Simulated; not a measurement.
# O8Sr4Pr2, a composed functional: a self-consistent calculation at fixed positions

Program: an electronic-structure code (development build), plane waves with its own PAW datasets. The cell matches entry 1521025 of the Crystallography Open Database, at 0.997 times its volume per atom.

## Input

Lengths are in Å, energies in eV and positions fractional. Keys for the starting density, mixing and convergence are left out.

```yaml
crystal:
  lattice:
    - [6.116708, 0.0, 0.0]
    - [0.0, 10.26889, 0.0]
    - [0.0, 0.0, 3.585461]
  atoms:
    - { symbol: O, position: [0.355, 0.3089, 0.0] }
    - { symbol: O, position: [0.645, 0.6911, 0.0] }
    - { symbol: O, position: [0.855, 0.1911, 0.0] }
    - { symbol: O, position: [0.145, 0.8089, 0.0] }
    - { symbol: Sr, position: [0.0643, 0.32083, 0.5] }
    - { symbol: Sr, position: [0.9357, 0.67917, 0.5] }
    - { symbol: Sr, position: [0.5643, 0.17917, 0.5] }
    - { symbol: Sr, position: [0.4357, 0.82083, 0.5] }
    - { symbol: Pr, position: [0.0, 0.0, 0.0] }
    - { symbol: Pr, position: [0.5, 0.5, 0.0] }
    - { symbol: O, position: [0.2291, 0.0469, 0.5] }
    - { symbol: O, position: [0.7709, 0.9531, 0.5] }
    - { symbol: O, position: [0.7291, 0.4531, 0.5] }
    - { symbol: O, position: [0.2709, 0.5469, 0.5] }
kpoints:
  mp_grid: { grid: [3, 2, 5], shift: [0.5, 0.0, 0.5] }
magnetization:
  spin_polarized: false
scf:
  occupations: { method: gaussian, width: 0.0382 }
  lower_state_search: standard
hamiltonian:
  pseudopotentials: { kind: paw }
  xc: { exchange: r2scan, correlation: pbe }
basis:
  ecutwfc: 500
```

## Result

- Free energy: -32686.3643 eV per cell, -2334.7403 eV per atom (its zero depends on the PAW datasets)
- Energy extrapolated to zero smearing: -32686.3527 eV per cell
- Valence electrons: 114
- k-points at the start of the run: 12
- Spin: not polarised

Electrons near each atom are the smooth valence density's integral over a sphere (radii in Å: O 0.95, Sr 1.40, Pr 1.40). The spheres may overlap, only waves up to 11 Å⁻¹ are summed, and the values aren't ionic charges.

| Atom | Electrons |
|---|---|
| O 1 | 5.73 |
| O 2 | 5.73 |
| O 3 | 5.73 |
| O 4 | 5.73 |
| Sr 5 | 8.12 |
| Sr 6 | 8.12 |
| Sr 7 | 8.12 |
| Sr 8 | 8.12 |
| Pr 9 | 10.63 |
| Pr 10 | 10.63 |
| O 11 | 5.69 |
| O 12 | 5.69 |
| O 13 | 5.69 |
| O 14 | 5.69 |

Long-wave Fourier components of the smooth valence density, as its integral over the cell times exp(-iG·r), in electrons:

| h k l | d, Å | Re | Im |
|---|---|---|---|
| 1 1 0 | 5.255 | 15.1 | 0.00 |
| 1 -1 0 | 5.255 | 15.1 | 0.00 |
| 0 2 0 | 5.134 | 2.22 | 0.00 |
| 1 2 0 | 3.933 | 7.11 | 0.00 |
| 1 -2 0 | 3.933 | -7.11 | 0.00 |
| 0 0 1 | 3.586 | -8.86 | 0.00 |
| 2 0 0 | 3.058 | 1.78 | 0.00 |
| 1 3 0 | 2.987 | 19.1 | 0.00 |
| 1 -3 0 | 2.987 | 19.1 | 0.00 |
| 1 1 1 | 2.962 | 20.1 | 0.00 |
| 1 1 -1 | 2.962 | 20.1 | 0.00 |
| 1 -1 1 | 2.962 | 20.1 | 0.00 |
| 1 -1 -1 | 2.962 | 20.1 | 0.00 |
| 0 2 1 | 2.940 | -6.40 | 0.00 |

This state isn't known to be the ground state.
